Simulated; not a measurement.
# Ga2BaAl2, a composed functional: a self-consistent calculation at fixed positions

Program: an electronic-structure code (development build), plane waves with its own PAW datasets. The cell is a known structure type with other elements put in, then strained and with its atoms displaced. It was generated, and needn't be a real material.

## Input

Lengths are in Å, energies in eV and positions fractional. Keys for the starting density, mixing and convergence are left out.

```yaml
crystal:
  lattice:
    - [-0.130695, 4.311759, -0.020509]
    - [4.399963, -0.130695, -0.056289]
    - [2.207101, 2.116935, -5.541136]
  atoms:
    - { symbol: Ga, position: [0.397283, 0.401351, 0.229109] }
    - { symbol: Ga, position: [0.606796, 0.615139, 0.770208] }
    - { symbol: Ba, position: [0.012907, 0.999497, 0.992053] }
    - { symbol: Al, position: [0.76082, 0.248153, 0.494127] }
    - { symbol: Al, position: [0.245622, 0.752028, 0.504973] }
kpoints:
  mp_grid: { grid: [3, 3, 2], shift: [0, 0, 0] }
magnetization:
  spin_polarized: false
scf:
  occupations: { method: fermi_dirac, width: 0.0385 }
hamiltonian:
  pseudopotentials: { kind: paw }
  xc:
    exchange: pbe
    correlation: pbe
    exx: { coeff: 0.323, omega: 0.26 }
basis:
  ecutwfc: 420
```

## Result

The hybrid ran on the mesh above. Its free energy and density were then corrected to a 5×5×3 mesh, by adding the change that a PBE run showed between the two meshes.

- Free energy: -14600.6768 eV per cell, -2920.1354 eV per atom (its zero depends on the PAW datasets)
- Valence electrons: 42
- k-points at the start of the run: 10
- Spin: not polarised

Electrons near each atom are the smooth valence density's integral over a sphere (radii in Å: Ga 1.40, Ba 1.40, Al 1.40). The spheres may overlap, only waves up to 11 Å⁻¹ are summed, and the values aren't ionic charges.

| Atom | Electrons |
|---|---|
| Ga 1 | 12.24 |
| Ga 2 | 12.25 |
| Ba 3 | 7.45 |
| Al 4 | 2.10 |
| Al 5 | 2.10 |

Long-wave Fourier components of the smooth valence density, as its integral over the cell times exp(-iG·r), in electrons:

| h k l | d, Å | Re | Im |
|---|---|---|---|
| 0 0 1 | 5.501 | 6.22 | 0.35 |
| 0 1 1 | 4.117 | -9.87 | 1.04 |
| 0 1 0 | 4.043 | -11.1 | 0.87 |
| 1 0 1 | 4.024 | -9.59 | -0.01 |
| 1 0 0 | 3.995 | -11.2 | -0.22 |
| 1 -1 0 | 3.172 | 21.2 | 0.45 |
| 1 1 1 | 2.986 | 20.3 | -1.21 |
| 0 1 2 | 2.853 | 13.8 | -0.20 |
| 1 0 2 | 2.807 | 13.7 | -0.03 |
| 0 1 -1 | 2.779 | 12.0 | -0.63 |
| 1 0 -1 | 2.777 | 11.7 | -0.51 |
| 1 -1 -1 | 2.761 | 5.93 | -0.30 |
| 0 0 2 | 2.751 | -13.5 | 0.21 |
| 1 -1 1 | 2.735 | 5.35 | -0.03 |

This state isn't known to be the ground state.
